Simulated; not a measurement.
# Sc3FPt6In4, PBE: a self-consistent calculation at fixed positions

Program: an electronic-structure code (development build), plane waves with its own PAW datasets. The cell is a crystal's, with a point defect. It was generated, and needn't be a real material.

## Input

Lengths are in Å, energies in eV and positions fractional. Keys for the starting density, mixing and convergence are left out.

```yaml
crystal:
  lattice:
    - [6.576614, -0.008325, -0.017501]
    - [-0.011382, 8.895804, -0.023016]
    - [-0.011116, -0.010692, 4.226751]
  atoms:
    - { symbol: Sc, position: [0.389739, 0.164741, 0.020732] }
    - { symbol: Sc, position: [0.609324, 0.83487, 0.988749] }
    - { symbol: Sc, position: [0.8894, 0.326133, 0.999502] }
    - { symbol: F, position: [0.111083, 0.6637, 0.98331] }
    - { symbol: Pt, position: [0.191787, 0.418421, 0.517376] }
    - { symbol: Pt, position: [0.816287, 0.583009, 0.508583] }
    - { symbol: Pt, position: [0.685806, 0.083719, 0.499223] }
    - { symbol: Pt, position: [0.307876, 0.91088, 0.492211] }
    - { symbol: Pt, position: [0.005479, 0.001938, 0.003242] }
    - { symbol: Pt, position: [0.505485, 0.50449, 0.008371] }
    - { symbol: In, position: [0.077417, 0.150074, 0.498597] }
    - { symbol: In, position: [0.925608, 0.845838, 0.500409] }
    - { symbol: In, position: [0.561683, 0.353084, 0.519705] }
    - { symbol: In, position: [0.428495, 0.651803, 0.509252] }
kpoints:
  mp_grid: { grid: [3, 2, 4], shift: [0.5, 0.0, 0.5] }
magnetization:
  spin_polarized: false
scf:
  occupations: { method: cold, width: 0.0211 }
hamiltonian:
  pseudopotentials: { kind: paw }
  xc: pbe
total_charge: -2
basis:
  ecutwfc: 420
```

## Result

- Free energy: -104715.4134 eV per cell, -7479.6724 eV per atom (its zero depends on the PAW datasets)
- Energy extrapolated to zero smearing: -104715.4132 eV per cell
- Valence electrons: 202
- k-points at the start of the run: 12
- Spin: not polarised

Electrons near each atom are the smooth valence density's integral over a sphere (radii in Å: Sc 1.40, F 0.96, Pt 1.40, In 1.40). The spheres may overlap, only waves up to 11 Å⁻¹ are summed, and the values aren't ionic charges.

| Atom | Electrons |
|---|---|
| Sc 1 | 9.63 |
| Sc 2 | 9.60 |
| Sc 3 | 9.56 |
| F 4 | 6.61 |
| Pt 5 | 17.22 |
| Pt 6 | 17.16 |
| Pt 7 | 17.19 |
| Pt 8 | 17.24 |
| Pt 9 | 17.32 |
| Pt 10 | 17.35 |
| In 11 | 12.23 |
| In 12 | 12.10 |
| In 13 | 12.25 |
| In 14 | 12.16 |

Long-wave Fourier components of the smooth valence density, as its integral over the cell times exp(-iG·r), in electrons:

| h k l | d, Å | Re | Im |
|---|---|---|---|
| 0 1 0 | 8.896 | 1.35 | -1.81 |
| 1 0 0 | 6.577 | -2.56 | 0.34 |
| 1 -1 0 | 5.295 | 21.6 | 0.49 |
| 1 1 0 | 5.282 | 18.8 | -2.73 |
| 0 2 0 | 4.448 | 27.8 | 0.25 |
| 0 0 1 | 4.227 | -35.7 | 2.37 |
| 0 1 -1 | 3.825 | 2.30 | 1.57 |
| 0 1 1 | 3.810 | 0.74 | -5.62 |
| 1 -2 0 | 3.689 | -11.3 | -0.46 |
| 1 2 0 | 3.680 | 11.5 | -0.17 |
| 1 0 -1 | 3.564 | -0.04 | 1.02 |
| 1 0 1 | 3.547 | -1.30 | 2.44 |
| 1 1 -1 | 3.312 | 13.3 | -2.39 |
| 1 -1 -1 | 3.305 | 13.6 | 1.15 |

This state isn't known to be the ground state.
